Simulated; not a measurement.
# Fe2O2Br2, B3LYP: a self-consistent calculation at fixed positions

Program: an electronic-structure code (development build), plane waves with its own PAW datasets. The cell is a known structure type with other elements put in, then strained and with its atoms displaced. It was generated, and needn't be a real material.

## Input

Lengths are in Å, energies in eV and positions fractional. Keys for the starting density, mixing and convergence are left out.

```yaml
crystal:
  lattice:
    - [3.852386, -0.039091, -0.013735]
    - [-0.082874, 8.590969, 0.017622]
    - [-0.012087, 0.007315, 3.591639]
  atoms:
    - { symbol: Fe, position: [0.010794, 0.087093, 0.5038], spin: 4.0 }
    - { symbol: Fe, position: [0.504225, 0.899916, 0.996861], spin: 4.0 }
    - { symbol: O, position: [0.994545, 0.918178, 0.98517] }
    - { symbol: O, position: [0.492584, 0.086761, 0.493437] }
    - { symbol: Br, position: [0.003981, 0.299298, 4.7e-05] }
    - { symbol: Br, position: [0.494253, 0.702112, 0.509674] }
kpoints:
  mp_grid: { grid: [5, 2, 5], shift: [0, 0, 0] }
magnetization:
  spin_polarized: true
scf:
  occupations: { method: fermi_dirac }
hamiltonian:
  pseudopotentials: { kind: paw }
  xc: b3lyp
basis:
  ecutwfc: 420
```

## Result

- Free energy: -15700.3163 eV per cell, -2616.7194 eV per atom (its zero depends on the PAW datasets)
- Energy extrapolated to zero smearing: -15700.3163 eV per cell
- Valence electrons: 58
- k-points at the start of the run: 26
- Spin: collinear
- Total spin moment of the cell: about 10.0 μB

Electrons near each atom are the smooth valence density's integral over a sphere (radii in Å: Fe 1.40, O 0.95, Br 1.40). The spheres may overlap, only waves up to 11 Å⁻¹ are summed, and the values aren't ionic charges. The spin moments are the program's own, from other spheres that don't overlap.

| Atom | Electrons | Spin moment, μB |
|---|---|---|
| Fe 1 | 15.46 | 3.73 |
| Fe 2 | 15.44 | 3.76 |
| O 3 | 5.71 | 0.43 |
| O 4 | 5.68 | 0.47 |
| Br 5 | 6.10 | 0.28 |
| Br 6 | 6.14 | 0.25 |

Long-wave Fourier components of the smooth valence density, as its integral over the cell times exp(-iG·r), in electrons:

| h k l | d, Å | Re | Im |
|---|---|---|---|
| 0 1 0 | 8.590 | 31.2 | 0.83 |
| 0 2 0 | 4.295 | 7.53 | 0.75 |
| 1 0 0 | 3.852 | -0.01 | -0.83 |
| 0 0 1 | 3.592 | 0.00 | 1.03 |
| 1 -1 0 | 3.541 | 1.36 | 14.9 |
| 1 1 0 | 3.489 | -0.21 | -15.6 |
| 0 1 1 | 3.318 | -1.02 | 11.9 |
| 0 1 -1 | 3.309 | 0.01 | 10.7 |
| 1 -2 0 | 2.896 | 3.19 | 9.40 |
| 0 3 0 | 2.863 | -0.29 | -0.58 |
| 1 2 0 | 2.840 | 0.63 | -9.69 |
| 0 2 1 | 2.761 | -1.75 | 29.9 |
| 0 2 -1 | 2.750 | -0.97 | 29.5 |
| 1 0 -1 | 2.636 | -8.11 | 0.89 |

This state isn't known to be the ground state. A hybrid can settle in a wrong state on a partly filled d or f shell, so these values are doubtful.
